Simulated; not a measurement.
# C2SeSH5Br, B3LYP: a self-consistent calculation at fixed positions

Program: an electronic-structure code (development build), plane waves with its own PAW datasets. The system is an isolated atom, molecule or cluster in a periodic box.

## Input

Lengths are in Å, energies in eV and positions fractional. Keys for the starting density, mixing and convergence are left out.

```yaml
crystal:
  lattice:
    - [12.861952, 0.0, 0.0]
    - [0.0, 10.824392, 0.0]
    - [0.0, 0.0, 12.342298]
  atoms:
    - { symbol: C, position: [0.353232613, 0.411432923, 0.399561387] }
    - { symbol: Se, position: [0.392609975, 0.575234559, 0.432300718] }
    - { symbol: C, position: [0.481740467, 0.552554319, 0.553951997] }
    - { symbol: S, position: [0.597497576, 0.631267808, 0.535360931] }
    - { symbol: H, position: [0.310318497, 0.404582856, 0.323384005] }
    - { symbol: H, position: [0.441898583, 0.370830108, 0.374864234] }
    - { symbol: H, position: [0.333072439, 0.368732192, 0.475357132] }
    - { symbol: H, position: [0.44409957, 0.580408915, 0.631561535] }
    - { symbol: H, position: [0.491483383, 0.452279843, 0.565618413] }
    - { symbol: Br, position: [0.689681503, 0.560073329, 0.676615995] }
kpoints:
  mp_grid: { grid: [1, 1, 1], shift: [0, 0, 0] }
magnetization:
  spin_polarized: false
scf:
  occupations: { method: fixed }
hamiltonian:
  pseudopotentials: { kind: paw }
  xc: b3lyp
basis:
  ecutwfc: 420
```

## Result

- Free energy: -9764.2353 eV per cell, -976.4235 eV per atom (its zero depends on the PAW datasets)
- Valence electrons: 42
- k-points at the start of the run: 1
- Spin: not polarised

Electrons near each atom are the smooth valence density's integral over a sphere (radii in Å: C 1.06, Se 1.40, S 1.32, H 0.66, Br 1.40). The spheres may overlap, only waves up to 11 Å⁻¹ are summed, and the values aren't ionic charges.

| Atom | Electrons |
|---|---|
| C 1 | 4.35 |
| Se 2 | 15.42 |
| C 3 | 4.46 |
| S 4 | 5.54 |
| H 5 | 0.86 |
| H 6 | 0.71 |
| H 7 | 0.89 |
| H 8 | 0.85 |
| H 9 | 0.87 |
| Br 10 | 6.05 |

Long-wave Fourier components of the smooth valence density, as its integral over the cell times exp(-iG·r), in electrons:

| h k l | d, Å | Re | Im |
|---|---|---|---|
| 1 0 0 | 12.862 | -29.1 | -6.12 |
| 0 0 1 | 12.342 | -33.1 | -0.80 |
| 0 1 0 | 10.824 | -34.3 | 11.2 |
| 1 0 1 | 8.905 | 11.8 | 9.39 |
| 1 0 -1 | 8.905 | 36.5 | 5.52 |
| 1 1 0 | 8.282 | 21.1 | -2.92 |
| 1 -1 0 | 8.282 | 26.4 | 14.0 |
| 0 1 1 | 8.138 | 24.0 | -8.81 |
| 0 1 -1 | 8.138 | 29.8 | -9.93 |
| 1 1 1 | 6.877 | -7.22 | -3.18 |
| 1 1 -1 | 6.877 | -30.0 | 4.62 |
| 1 -1 1 | 6.877 | -11.6 | -13.5 |
| 1 -1 -1 | 6.877 | -29.9 | -14.9 |
| 2 0 0 | 6.431 | 4.27 | 12.3 |

This state isn't known to be the ground state.
